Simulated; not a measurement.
# Ca2IGa, a composed functional: a self-consistent calculation at fixed positions

Program: an electronic-structure code (development build), plane waves with its own PAW datasets. The cell is a known structure type with other elements put in, then strained and with its atoms displaced. It was generated, and needn't be a real material.

## Input

Lengths are in Å, energies in eV and positions fractional. Keys for the starting density, mixing and convergence are left out.

```yaml
crystal:
  lattice:
    - [4.404336, -0.070814, 0.161824]
    - [-2.263494, 3.595977, -0.088129]
    - [-1.944894, 1.207962, 6.974804]
  atoms:
    - { symbol: Ca, position: [0.270115, 0.772702, 0.685427] }
    - { symbol: Ca, position: [0.781998, 0.255273, 0.290745] }
    - { symbol: I, position: [0.986796, 0.049199, 0.993567] }
    - { symbol: Ga, position: [0.478465, 0.506748, 0.482947] }
kpoints:
  mp_grid: { grid: [3, 3, 2], shift: [0, 0, 0] }
magnetization:
  spin_polarized: false
scf:
  occupations: { method: fermi_dirac, width: 0.0163 }
hamiltonian:
  pseudopotentials: { kind: paw }
  xc:
    exchange: hjs_pbesol
    correlation: pbesol
    exx: { coeff: 0.266, omega: 0.235 }
basis:
  ecutwfc: 420
```

## Result

The hybrid ran on the mesh above. Its free energy and density were then corrected to a 5×5×3 mesh, by adding the change that a PBEsol run showed between the two meshes.

- Free energy: -14821.7530 eV per cell, -3705.4383 eV per atom (its zero depends on the PAW datasets)
- Valence electrons: 50
- k-points at the start of the run: 10
- Spin: not polarised

Electrons near each atom are the smooth valence density's integral over a sphere (radii in Å: Ca 1.40, I 1.40, Ga 1.40). The spheres may overlap, only waves up to 11 Å⁻¹ are summed, and the values aren't ionic charges.

| Atom | Electrons |
|---|---|
| Ca 1 | 8.51 |
| Ca 2 | 8.50 |
| I 3 | 15.18 |
| Ga 4 | 12.14 |

Long-wave Fourier components of the smooth valence density, as its integral over the cell times exp(-iG·r), in electrons:

| h k l | d, Å | Re | Im |
|---|---|---|---|
| 0 0 1 | 7.043 | -2.51 | -1.10 |
| 1 -1 -1 | 3.692 | 4.07 | 2.88 |
| 1 0 0 | 3.668 | 2.21 | -0.48 |
| 1 -1 0 | 3.650 | 7.96 | 7.30 |
| 0 0 2 | 3.522 | 11.3 | 1.54 |
| 0 1 0 | 3.511 | 1.71 | -3.13 |
| 1 0 -1 | 3.413 | 9.59 | 3.57 |
| 0 1 1 | 3.371 | 8.70 | -2.20 |
| 1 0 1 | 3.115 | 30.0 | 2.59 |
| 1 -1 -2 | 2.989 | 27.7 | 0.71 |
| 0 1 -1 | 2.955 | 28.2 | -6.41 |
| 1 -1 1 | 2.922 | 5.02 | 1.71 |
| 0 1 2 | 2.719 | 6.41 | -3.21 |
| 1 0 -2 | 2.695 | 6.29 | -1.11 |

This state isn't known to be the ground state.
